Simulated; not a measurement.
# S5CoNiNa5, r2SCAN: a self-consistent calculation at fixed positions

Program: an electronic-structure code (development build), plane waves with its own PAW datasets. The cell is a crystal's, with a point defect. It was generated, and needn't be a real material.

## Input

Lengths are in Å, energies in eV and positions fractional. Keys for the starting density, mixing and convergence are left out.

```yaml
crystal:
  lattice:
    - [0.019293, 0.045377, 6.348831]
    - [4.686665, -4.56904, 3.155236]
    - [4.644385, 4.546053, -3.126865]
  atoms:
    - { symbol: S, position: [0.010771, 0.331617, 0.310207] }
    - { symbol: S, position: [0.337728, 0.684669, 0.326936] }
    - { symbol: S, position: [2.1e-05, 0.664781, 0.678848] }
    - { symbol: S, position: [0.686864, 0.328636, 0.695457] }
    - { symbol: Co, position: [0.719884, 0.491248, 0.491468] }
    - { symbol: Ni, position: [0.220092, 0.489326, 0.48357] }
    - { symbol: S, position: [0.485601, 0.016254, 0.018816] }
    - { symbol: Na, position: [0.94899, 0.006517, 0.974503] }
    - { symbol: Na, position: [0.521013, 0.996762, 0.417979] }
    - { symbol: Na, position: [0.52808, 0.575834, 0.023266] }
    - { symbol: Na, position: [0.096601, 0.995549, 0.573041] }
    - { symbol: Na, position: [0.124746, 0.423748, 0.016841] }
kpoints:
  mp_grid: { grid: [4, 3, 3], shift: [0.0, 0.0, 0.5] }
magnetization:
  spin_polarized: false
scf:
  occupations: { method: fermi_dirac }
  lower_state_search: "off"
hamiltonian:
  pseudopotentials: { kind: paw }
  xc: r2scan
basis:
  ecutwfc: 500
```

## Result

- Free energy: -22957.8813 eV per cell, -1913.1568 eV per atom (its zero depends on the PAW datasets)
- Energy extrapolated to zero smearing: -22957.7790 eV per cell
- Valence electrons: 110
- k-points at the start of the run: 19
- Spin: not polarised

Electrons near each atom are the smooth valence density's integral over a sphere (radii in Å: S 1.32, Co 1.39, Ni 1.38, Na 1.40). The spheres may overlap, only waves up to 11 Å⁻¹ are summed, and the values aren't ionic charges.

| Atom | Electrons |
|---|---|
| S 1 | 5.51 |
| S 2 | 5.43 |
| S 3 | 5.30 |
| S 4 | 5.36 |
| Co 5 | 16.77 |
| Ni 6 | 17.82 |
| S 7 | 5.16 |
| Na 8 | 8.21 |
| Na 9 | 8.25 |
| Na 10 | 8.25 |
| Na 11 | 8.19 |
| Na 12 | 8.27 |

Long-wave Fourier components of the smooth valence density, as its integral over the cell times exp(-iG·r), in electrons:

| h k l | d, Å | Re | Im |
|---|---|---|---|
| 0 1 0 | 6.553 | -26.8 | -2.37 |
| 0 0 1 | 6.520 | -25.4 | -4.21 |
| 1 1 0 | 5.264 | 4.00 | -3.64 |
| 1 0 0 | 5.253 | 4.30 | -6.58 |
| 1 0 -1 | 5.234 | 6.27 | -6.74 |
| 1 1 -1 | 5.183 | 5.87 | -7.01 |
| 0 1 1 | 4.665 | 18.8 | 3.91 |
| 0 1 -1 | 4.580 | 18.3 | -4.05 |
| 1 1 1 | 3.492 | -1.03 | 9.75 |
| 1 -1 -1 | 3.485 | -2.41 | 5.80 |
| 1 2 0 | 3.481 | 1.19 | 6.14 |
| 1 -1 0 | 3.472 | -0.43 | 8.88 |
| 1 0 1 | 3.471 | -4.14 | 10.3 |
| 1 0 -2 | 3.454 | -1.56 | 2.10 |

This state isn't known to be the ground state.
